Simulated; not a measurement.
# B2Os3Lu, PBE: a self-consistent calculation at fixed positions

Program: an electronic-structure code (development build), plane waves with its own PAW datasets. The cell is strained, with displaced atoms. It was generated, and needn't be a real material.

## Input

Lengths are in Å, energies in eV and positions fractional. Keys for the starting density, mixing and convergence are left out.

```yaml
crystal:
  lattice:
    - [5.449294, -0.005542, -0.088837]
    - [-2.729447, 4.73423, 0.062775]
    - [-0.049898, 0.011906, 3.06923]
  atoms:
    - { symbol: B, position: [0.343918, 0.671113, 0.943353] }
    - { symbol: B, position: [0.694674, 0.320026, 0.009279] }
    - { symbol: Os, position: [0.529278, 0.075523, 0.52917] }
    - { symbol: Os, position: [0.485665, 0.499513, 0.450944] }
    - { symbol: Os, position: [0.987836, 0.455588, 0.421146] }
    - { symbol: Lu, position: [0.961241, 0.976871, 0.042924] }
kpoints:
  mp_grid: { grid: [4, 4, 6], shift: [0.0, 0.5, 0.0] }
magnetization:
  spin_polarized: false
scf:
  occupations: { method: fermi_dirac, width: 0.074 }
  lower_state_search: "off"
hamiltonian:
  pseudopotentials: { kind: paw }
  xc: pbe
basis:
  ecutwfc: 420
```

## Result

- Free energy: -49196.4229 eV per cell, -8199.4038 eV per atom (its zero depends on the PAW datasets)
- Energy extrapolated to zero smearing: -49196.3926 eV per cell
- Valence electrons: 79
- k-points at the start of the run: 48
- Spin: not polarised

Electrons near each atom are the smooth valence density's integral over a sphere (radii in Å: B 1.15, Os 1.40, Lu 1.40). The spheres may overlap, only waves up to 11 Å⁻¹ are summed, and the values aren't ionic charges.

| Atom | Electrons |
|---|---|
| B 1 | 3.13 |
| B 2 | 4.17 |
| Os 3 | 15.70 |
| Os 4 | 15.28 |
| Os 5 | 15.59 |
| Lu 6 | 23.04 |

Long-wave Fourier components of the smooth valence density, as its integral over the cell times exp(-iG·r), in electrons:

| h k l | d, Å | Re | Im |
|---|---|---|---|
| 0 1 0 | 4.731 | 5.31 | -6.32 |
| 1 -1 0 | 4.725 | 6.50 | 2.49 |
| 1 0 0 | 4.717 | 6.08 | 7.50 |
| 0 0 1 | 3.068 | -6.52 | -9.85 |
| 1 -2 0 | 2.732 | 11.6 | -11.5 |
| 1 1 0 | 2.727 | 11.3 | 8.91 |
| 2 -1 0 | 2.724 | 9.35 | 5.15 |
| 1 -1 -1 | 2.612 | 19.0 | 6.15 |
| 1 0 -1 | 2.601 | 20.5 | 9.65 |
| 0 1 1 | 2.583 | 20.8 | 10.2 |
| 0 1 -1 | 2.565 | 21.0 | 4.53 |
| 1 0 1 | 2.544 | 22.5 | -4.30 |
| 1 -1 1 | 2.536 | 21.2 | -2.58 |
| 0 2 0 | 2.366 | 29.1 | 2.11 |

This state isn't known to be the ground state.
